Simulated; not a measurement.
# Li2Rb4I2O8, PBE: a self-consistent calculation at fixed positions

Program: an electronic-structure code (development build), plane waves with its own PAW datasets. The cell is a known structure type with other elements put in, then strained and with its atoms displaced. It was generated, and needn't be a real material.

## Input

Lengths are in Å, energies in eV and positions fractional. Keys for the starting density, mixing and convergence are left out.

```yaml
crystal:
  lattice:
    - [5.942132, 0.155816, -0.118624]
    - [2.813823, -6.078231, -0.219646]
    - [0.16334, -0.218769, -8.187963]
  atoms:
    - { symbol: Li, position: [0.701933, 0.588359, 0.976596] }
    - { symbol: Li, position: [0.286752, 0.410704, 0.464212] }
    - { symbol: Rb, position: [0.112277, 0.788604, 0.209319] }
    - { symbol: Rb, position: [0.897704, 0.213784, 0.708004] }
    - { symbol: Rb, position: [0.440428, 0.125507, 0.050451] }
    - { symbol: Rb, position: [0.566267, 0.869702, 0.559836] }
    - { symbol: I, position: [0.193518, 0.608885, 0.759016] }
    - { symbol: I, position: [0.813849, 0.388385, 0.249644] }
    - { symbol: O, position: [0.134892, 0.736981, 0.569466] }
    - { symbol: O, position: [0.868818, 0.268349, 0.078759] }
    - { symbol: O, position: [0.326667, 0.34512, 0.738593] }
    - { symbol: O, position: [0.675005, 0.6469, 0.227771] }
    - { symbol: O, position: [0.367278, 0.693021, 0.852368] }
    - { symbol: O, position: [0.61548, 0.312921, 0.361234] }
    - { symbol: O, position: [0.934712, 0.68376, 0.857896] }
    - { symbol: O, position: [0.063314, 0.312437, 0.354453] }
kpoints:
  mp_grid: { grid: [4, 3, 3], shift: [0.0, 0.5, 0.5] }
magnetization:
  spin_polarized: false
scf:
  occupations: { method: fermi_dirac }
  lower_state_search: "off"
hamiltonian:
  pseudopotentials: { kind: paw }
  xc: pbe
basis:
  ecutwfc: 420
```

## Result

- Free energy: -33025.9634 eV per cell, -2064.1227 eV per atom (its zero depends on the PAW datasets)
- Energy extrapolated to zero smearing: -33025.9619 eV per cell
- Valence electrons: 124
- k-points at the start of the run: 19
- Spin: not polarised

Electrons near each atom are the smooth valence density's integral over a sphere (radii in Å: Li 1.40, Rb 1.40, I 1.40, O 0.95). The spheres may overlap, only waves up to 11 Å⁻¹ are summed, and the values aren't ionic charges.

| Atom | Electrons |
|---|---|
| Li 1 | 3.29 |
| Li 2 | 3.16 |
| Rb 3 | 7.48 |
| Rb 4 | 7.47 |
| Rb 5 | 7.47 |
| Rb 6 | 7.46 |
| I 7 | 19.03 |
| I 8 | 19.23 |
| O 9 | 5.89 |
| O 10 | 6.01 |
| O 11 | 5.97 |
| O 12 | 6.05 |
| O 13 | 6.04 |
| O 14 | 5.93 |
| O 15 | 6.01 |
| O 16 | 6.00 |

Long-wave Fourier components of the smooth valence density, as its integral over the cell times exp(-iG·r), in electrons:

| h k l | d, Å | Re | Im |
|---|---|---|---|
| 0 0 1 | 8.174 | 1.11 | 0.04 |
| 0 1 0 | 6.143 | -29.7 | -0.23 |
| 1 0 0 | 5.457 | 11.8 | -0.80 |
| 1 1 0 | 5.234 | 9.94 | -0.57 |
| 0 1 1 | 5.044 | -21.4 | 1.58 |
| 0 1 -1 | 4.788 | 19.7 | 0.71 |
| 1 0 1 | 4.569 | 30.0 | 2.50 |
| 1 1 1 | 4.533 | -30.7 | -3.57 |
| 1 0 -1 | 4.509 | -29.6 | 4.12 |
| 1 1 -1 | 4.292 | 29.3 | -3.16 |
| 0 0 2 | 4.087 | -30.1 | -0.27 |
| 0 1 2 | 3.491 | 23.7 | -12.4 |
| 1 -1 0 | 3.458 | -26.0 | 0.32 |
| 0 1 -2 | 3.321 | 23.1 | 12.9 |

This state isn't known to be the ground state.
